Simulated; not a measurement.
# Co2Fe, PBEsol: a self-consistent calculation at fixed positions

Program: an electronic-structure code (development build), plane waves with its own PAW datasets. The cell is a known structure type with other elements put in, at an estimated volume. It was generated, and needn't be a real material.

## Input

Lengths are in Å, energies in eV and positions fractional. Keys for the starting density, mixing and convergence are left out.

```yaml
crystal:
  lattice:
    - [2.42969848, 0.0, 0.0]
    - [-1.21484924, 2.10418061, 0.0]
    - [0.0, 0.0, 5.95140065]
  atoms:
    - { symbol: Co, position: [0.0, 0.0, 0.0], spin: 1.98, spin_axis: [0.74757, 0.12904, 0.65153] }
    - { symbol: Co, position: [0.333333333, 0.666666667, 0.333333333], spin: 1.98, spin_axis: [0.94859, -0.02971, -0.31511] }
    - { symbol: Fe, position: [0.666666667, 0.333333333, 0.666666667], spin: 2.64, spin_axis: [0.20102, -0.15876, -0.96664] }
kpoints:
  mp_grid: { grid: [8, 8, 3], shift: [0.0, 0.0, 0.5] }
magnetization:
  noncollinear: true
  spin_orbit: false
scf:
  occupations: { method: methfessel_paxton, width: 0.064 }
hamiltonian:
  pseudopotentials: { kind: paw }
  xc: pbesol
basis:
  ecutwfc: 420
```

## Result

The moments were held by a constraint that the input above leaves out: spin_locking {"lock_directions": true}.

- Free energy: -14634.5130 eV per cell, -4878.1710 eV per atom (its zero depends on the PAW datasets)
- Energy extrapolated to zero smearing: -14634.5134 eV per cell
- Valence electrons: 50
- k-points at the start of the run: 45
- Spin: spinor wavefunctions
- Total spin moment of the cell: about (1.9, 0.0, -0.5) μB

Electrons near each atom are the smooth valence density's integral over a sphere (radii in Å: Co 1.39, Fe 1.40). The spheres may overlap, only waves up to 11 Å⁻¹ are summed, and the values aren't ionic charges. The spin moments are the program's own, under a smooth weight round each atom that overlaps its neighbours', so an atom can show some of a neighbour's spin and they needn't add up to the total.

| Atom | Electrons | Spin moment (x, y, z), μB |
|---|---|---|
| Co 1 | 17.43 | 0.81, 0.14, 0.69 |
| Co 2 | 17.43 | 0.99, -0.03, -0.33 |
| Fe 3 | 16.52 | 0.18, -0.13, -0.80 |

Long-wave Fourier components of the smooth valence density, as its integral over the cell times exp(-iG·r), in electrons:

| h k l | d, Å | Re | Im |
|---|---|---|---|
| 0 0 1 | 5.951 | 0.53 | -0.92 |
| 0 0 2 | 2.976 | 0.58 | 1.00 |
| 0 1 0 | 2.104 | 0.59 | 1.02 |
| 1 0 0 | 2.104 | 0.59 | -1.02 |
| 1 -1 0 | 2.104 | 0.59 | 1.02 |
| 0 1 1 | 1.984 | 27.1 | 0.00 |
| 0 1 -1 | 1.984 | 0.59 | -1.03 |
| 1 0 1 | 1.984 | 0.59 | 1.03 |
| 1 0 -1 | 1.984 | 27.1 | 0.00 |
| 1 -1 1 | 1.984 | 27.1 | 0.00 |
| 1 -1 -1 | 1.984 | 0.59 | -1.03 |
| 0 0 3 | 1.984 | 27.2 | 0.00 |
| 0 1 2 | 1.718 | 0.58 | -1.01 |
| 0 1 -2 | 1.718 | 23.5 | 0.00 |
